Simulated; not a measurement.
# Cu4P4Na8, PBE: a self-consistent calculation at fixed positions

Program: an electronic-structure code (development build), plane waves with its own PAW datasets. The cell is strained, with displaced atoms. It was generated, and needn't be a real material.

## Input

Lengths are in Å, energies in eV and positions fractional. Keys for the starting density, mixing and convergence are left out.

```yaml
crystal:
  lattice:
    - [4.393655, 3.570874, 0.138231]
    - [4.297279, -3.661085, -5.386829]
    - [-4.510501, 3.50609, -5.459166]
  atoms:
    - { symbol: Cu, position: [0.49938, 0.762059, 0.244927] }
    - { symbol: Cu, position: [0.501636, 0.239682, 0.75566] }
    - { symbol: Cu, position: [0.504921, 0.506848, 0.999281] }
    - { symbol: Cu, position: [0.505107, 0.003179, 0.488687] }
    - { symbol: P, position: [0.223305, 0.250011, 0.493648] }
    - { symbol: P, position: [0.25423, 0.75582, 0.008468] }
    - { symbol: P, position: [0.75353, 0.249277, 0.005873] }
    - { symbol: P, position: [0.755506, 0.743495, 0.496918] }
    - { symbol: Na, position: [0.705653, 0.369928, 0.395141] }
    - { symbol: Na, position: [0.6762, 0.877265, 0.901391] }
    - { symbol: Na, position: [0.313281, 0.147975, 0.103574] }
    - { symbol: Na, position: [0.320624, 0.633459, 0.608483] }
    - { symbol: Na, position: [0.965406, 0.975381, 0.281942] }
    - { symbol: Na, position: [0.968063, 0.465545, 0.784162] }
    - { symbol: Na, position: [0.027257, 0.547034, 0.210703] }
    - { symbol: Na, position: [0.018095, 0.038628, 0.727582] }
kpoints:
  mp_grid: { grid: [3, 3, 3], shift: [0.5, 0.5, 0.0] }
magnetization:
  spin_polarized: false
scf:
  occupations: { method: fermi_dirac }
  lower_state_search: "off"
hamiltonian:
  pseudopotentials: { kind: paw }
  xc: pbe
basis:
  ecutwfc: 420
```

## Result

- Free energy: -41420.4272 eV per cell, -2588.7767 eV per atom (its zero depends on the PAW datasets)
- Energy extrapolated to zero smearing: -41420.4262 eV per cell
- Valence electrons: 168
- k-points at the start of the run: 14
- Spin: not polarised

Electrons near each atom are the smooth valence density's integral over a sphere (radii in Å: Cu 1.40, P 1.39, Na 1.40). The spheres may overlap, only waves up to 11 Å⁻¹ are summed, and the values aren't ionic charges.

| Atom | Electrons |
|---|---|
| Cu 1 | 18.80 |
| Cu 2 | 18.57 |
| Cu 3 | 18.55 |
| Cu 4 | 18.49 |
| P 5 | 4.41 |
| P 6 | 4.65 |
| P 7 | 4.53 |
| P 8 | 4.49 |
| Na 9 | 8.24 |
| Na 10 | 8.26 |
| Na 11 | 8.26 |
| Na 12 | 8.23 |
| Na 13 | 8.27 |
| Na 14 | 8.23 |
| Na 15 | 8.26 |
| Na 16 | 8.28 |

Long-wave Fourier components of the smooth valence density, as the integral over the cell of the density times exp(-iG·r), in electrons:

| h k l | d, Å | Re | Im |
|---|---|---|---|
| 0 0 1 | 7.770 | 2.58 | -1.79 |
| 0 1 0 | 7.749 | 2.48 | -0.44 |
| 0 1 -1 | 5.559 | -51.0 | 2.05 |
| 1 0 0 | 5.538 | -49.8 | 2.54 |
| 0 1 1 | 5.418 | 3.63 | -0.68 |
| 1 0 -1 | 4.940 | -2.01 | -1.11 |
| 1 1 0 | 4.756 | -2.15 | -1.43 |
| 1 1 -1 | 4.396 | 45.5 | -2.19 |
| 1 -1 0 | 4.291 | -3.28 | 2.54 |
| 1 0 1 | 4.176 | -1.85 | -0.40 |
| 1 -1 -1 | 3.967 | 9.80 | -1.20 |
| 0 0 2 | 3.885 | -7.78 | 2.56 |
| 0 2 0 | 3.875 | 11.8 | -3.61 |
| 1 1 1 | 3.785 | -10.7 | 1.91 |

This state isn't known to be the ground state.
